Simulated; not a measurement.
# RuYb, PBE: a self-consistent calculation at fixed positions

Program: an electronic-structure code (development build), plane waves with its own PAW datasets. The cell is a known structure type with other elements put in, then strained and with its atoms displaced. It was generated, and needn't be a real material.

## Input

Lengths are in Å, energies in eV and positions fractional. Keys for the starting density, mixing and convergence are left out.

```yaml
crystal:
  lattice:
    - [3.267121, 0.016276, 0.020513]
    - [0.016276, 3.213448, 0.016884]
    - [0.020513, 0.016884, 3.272661]
  atoms:
    - { symbol: Ru, position: [0.495779, 0.543418, 0.548106] }
    - { symbol: Yb, position: [0.976876, 0.095502, 0.001868] }
kpoints:
  mp_grid: { grid: [6, 6, 6], shift: [0.5, 0.0, 0.0] }
magnetization:
  spin_polarized: false
scf:
  occupations: { method: fermi_dirac }
  lower_state_search: "off"
hamiltonian:
  pseudopotentials: { kind: paw }
  xc: pbe
basis:
  ecutwfc: 420
```

## Result

- Free energy: -19673.2907 eV per cell, -9836.6454 eV per atom (its zero depends on the PAW datasets)
- Energy extrapolated to zero smearing: -19673.2060 eV per cell
- Valence electrons: 40
- k-points at the start of the run: 108
- Spin: not polarised

Electrons near each atom are the smooth valence density's integral over a sphere (radii in Å: Ru 1.40, Yb 1.40). The spheres may overlap, only waves up to 11 Å⁻¹ are summed, and the values aren't ionic charges.

| Atom | Electrons |
|---|---|
| Ru 1 | 15.28 |
| Yb 2 | 22.49 |

Long-wave Fourier components of the smooth valence density, as its integral over the cell times exp(-iG·r), in electrons:

| h k l | d, Å | Re | Im |
|---|---|---|---|
| 0 0 1 | 3.272 | 7.28 | 2.93 |
| 1 0 0 | 3.267 | 6.61 | 2.23 |
| 0 1 0 | 3.213 | 4.18 | -6.90 |
| 1 0 1 | 2.326 | 20.5 | -0.18 |
| 0 1 1 | 2.305 | 17.1 | -11.7 |
| 1 1 0 | 2.302 | 19.1 | -7.68 |
| 1 0 -1 | 2.298 | 20.1 | 4.42 |
| 0 1 -1 | 2.281 | 18.2 | -7.21 |
| 1 -1 0 | 2.280 | 16.6 | 11.2 |
| 1 1 1 | 1.897 | 5.46 | -2.27 |
| 1 -1 1 | 1.872 | 3.03 | 7.34 |
| 1 -1 -1 | 1.869 | 3.74 | 4.62 |
| 1 1 -1 | 1.869 | 4.79 | -4.97 |
| 0 0 2 | 1.636 | 12.2 | -2.40 |

This state isn't known to be the ground state.
